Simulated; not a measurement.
# Mn6Si6Zr, PBE: a self-consistent calculation at fixed positions

Program: an electronic-structure code (development build), plane waves with its own PAW datasets. The cell is a known structure type with other elements put in, then strained and with its atoms displaced. It was generated, and needn't be a real material.

## Input

Lengths are in Å, energies in eV and positions fractional. Keys for the starting density, mixing and convergence are left out.

```yaml
crystal:
  lattice:
    - [2.50328, 4.292209, 0.043728]
    - [-2.56654, 4.328732, 0.030448]
    - [0.020931, 0.067495, 7.957863]
  atoms:
    - { symbol: Mn, position: [0.524887, 0.491759, 0.258256] }
    - { symbol: Mn, position: [0.510016, 0.994107, 0.239623] }
    - { symbol: Mn, position: [0.000837, 0.516632, 0.253466] }
    - { symbol: Mn, position: [0.008234, 0.474722, 0.752529] }
    - { symbol: Mn, position: [0.503399, 0.006519, 0.739915] }
    - { symbol: Mn, position: [0.502318, 0.498696, 0.741479] }
    - { symbol: Si, position: [0.312479, 0.358557, 0.504237] }
    - { symbol: Si, position: [0.677271, 0.631099, 0.497101] }
    - { symbol: Zr, position: [0.030373, 0.989405, 0.493002] }
    - { symbol: Si, position: [0.015658, 0.977377, 0.175927] }
    - { symbol: Si, position: [0.033976, 0.968311, 0.829911] }
    - { symbol: Si, position: [0.314913, 0.354602, 0.006991] }
    - { symbol: Si, position: [0.630909, 0.677339, 0.008901] }
kpoints:
  mp_grid: { grid: [4, 4, 3], shift: [0.5, 0.0, 0.5] }
magnetization:
  spin_polarized: false
scf:
  occupations: { method: fermi_dirac }
  lower_state_search: "off"
hamiltonian:
  pseudopotentials: { kind: paw }
  xc: pbe
basis:
  ecutwfc: 420
```

## Result

- Free energy: -31395.9919 eV per cell, -2415.0763 eV per atom (its zero depends on the PAW datasets)
- Energy extrapolated to zero smearing: -31395.6645 eV per cell
- Valence electrons: 126
- k-points at the start of the run: 24
- Spin: not polarised

Electrons near each atom are the smooth valence density's integral over a sphere (radii in Å: Mn 1.40, Si 1.40, Zr 1.40). The spheres may overlap, only waves up to 11 Å⁻¹ are summed, and the values aren't ionic charges.

| Atom | Electrons |
|---|---|
| Mn 1 | 15.20 |
| Mn 2 | 15.05 |
| Mn 3 | 15.16 |
| Mn 4 | 15.04 |
| Mn 5 | 14.93 |
| Mn 6 | 15.12 |
| Si 7 | 3.85 |
| Si 8 | 3.88 |
| Zr 9 | 10.17 |
| Si 10 | 3.55 |
| Si 11 | 3.44 |
| Si 12 | 3.54 |
| Si 13 | 3.58 |

Long-wave Fourier components of the smooth valence density, as its integral over the cell times exp(-iG·r), in electrons:

| h k l | d, Å | Re | Im |
|---|---|---|---|
| 0 0 1 | 7.957 | -9.12 | -0.84 |
| 0 1 0 | 4.398 | -17.3 | -0.01 |
| 1 0 0 | 4.342 | -16.4 | -0.27 |
| 1 1 0 | 4.310 | -15.8 | -1.47 |
| 0 0 2 | 3.978 | -58.7 | -1.92 |
| 0 1 1 | 3.856 | -0.40 | -0.14 |
| 0 1 -1 | 3.842 | -7.57 | 0.31 |
| 1 0 1 | 3.833 | -2.08 | 0.37 |
| 1 1 1 | 3.817 | -6.08 | 0.75 |
| 1 0 -1 | 3.790 | -7.91 | 1.30 |
| 1 1 -1 | 3.763 | -7.87 | 1.17 |
| 0 1 2 | 2.956 | 22.7 | -1.34 |
| 1 0 2 | 2.953 | 23.0 | 1.06 |
| 1 1 2 | 2.949 | 23.7 | 1.89 |

This state isn't known to be the ground state.
